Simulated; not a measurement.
# Ce2Cu2P2O2, r2SCAN: a self-consistent calculation at fixed positions

Program: an electronic-structure code (development build), plane waves with its own PAW datasets. The cell is a known structure type with other elements put in, then strained and with its atoms displaced. It was generated, and needn't be a real material.

## Input

Lengths are in Å, energies in eV and positions fractional. Keys for the starting density, mixing and convergence are left out.

```yaml
crystal:
  lattice:
    - [4.003979, 0.014465, -0.027344]
    - [0.014465, 4.007593, 0.010909]
    - [-0.059473, 0.023727, 8.708696]
  atoms:
    - { symbol: Ce, position: [0.247594, 0.244775, 0.663807] }
    - { symbol: Ce, position: [0.747596, 0.757396, 0.334126] }
    - { symbol: Cu, position: [0.751711, 0.244832, 0.000441] }
    - { symbol: Cu, position: [0.246914, 0.753444, 0.996507] }
    - { symbol: P, position: [0.253289, 0.249396, 0.179757] }
    - { symbol: P, position: [0.750823, 0.755781, 0.822268] }
    - { symbol: O, position: [0.742875, 0.240682, 0.498178] }
    - { symbol: O, position: [0.246199, 0.753722, 0.502891] }
kpoints:
  mp_grid: { grid: [5, 5, 2], shift: [0.0, 0.0, 0.5] }
magnetization:
  spin_polarized: false
scf:
  occupations: { method: fermi_dirac }
  lower_state_search: standard
hamiltonian:
  pseudopotentials: { kind: paw }
  xc: r2scan
basis:
  ecutwfc: 500
```

## Result

- Free energy: -29106.9892 eV per cell, -3638.3737 eV per atom (its zero depends on the PAW datasets)
- Energy extrapolated to zero smearing: -29106.9045 eV per cell
- Valence electrons: 84
- k-points at the start of the run: 25
- Spin: not polarised

Electrons near each atom are the smooth valence density's integral over a sphere (radii in Å: Ce 1.40, Cu 1.40, P 1.39, O 0.95). The spheres may overlap, only waves up to 11 Å⁻¹ are summed, and the values aren't ionic charges.

| Atom | Electrons |
|---|---|
| Ce 1 | 9.18 |
| Ce 2 | 9.18 |
| Cu 3 | 18.40 |
| Cu 4 | 18.40 |
| P 5 | 4.52 |
| P 6 | 4.53 |
| O 7 | 5.64 |
| O 8 | 5.64 |

Long-wave Fourier components of the smooth valence density, as its integral over the cell times exp(-iG·r), in electrons:

| h k l | d, Å | Re | Im |
|---|---|---|---|
| 0 0 1 | 8.708 | 18.1 | 0.30 |
| 0 0 2 | 4.354 | 32.9 | 0.52 |
| 0 1 0 | 4.008 | 1.97 | 0.01 |
| 1 0 0 | 4.004 | 0.33 | 0.00 |
| 1 0 -1 | 3.657 | -5.62 | -0.13 |
| 0 1 1 | 3.648 | 5.33 | 0.10 |
| 0 1 -1 | 3.633 | -4.82 | 0.08 |
| 1 0 1 | 3.619 | 6.68 | 0.33 |
| 1 0 -2 | 2.967 | 10.3 | 0.03 |
| 0 1 2 | 2.957 | -9.86 | 0.04 |
| 0 1 -2 | 2.941 | 11.6 | -0.17 |
| 1 0 2 | 2.927 | -9.32 | -0.13 |
| 0 0 3 | 2.903 | 25.1 | 1.16 |
| 1 1 0 | 2.843 | 25.9 | 0.76 |

This state isn't known to be the ground state.
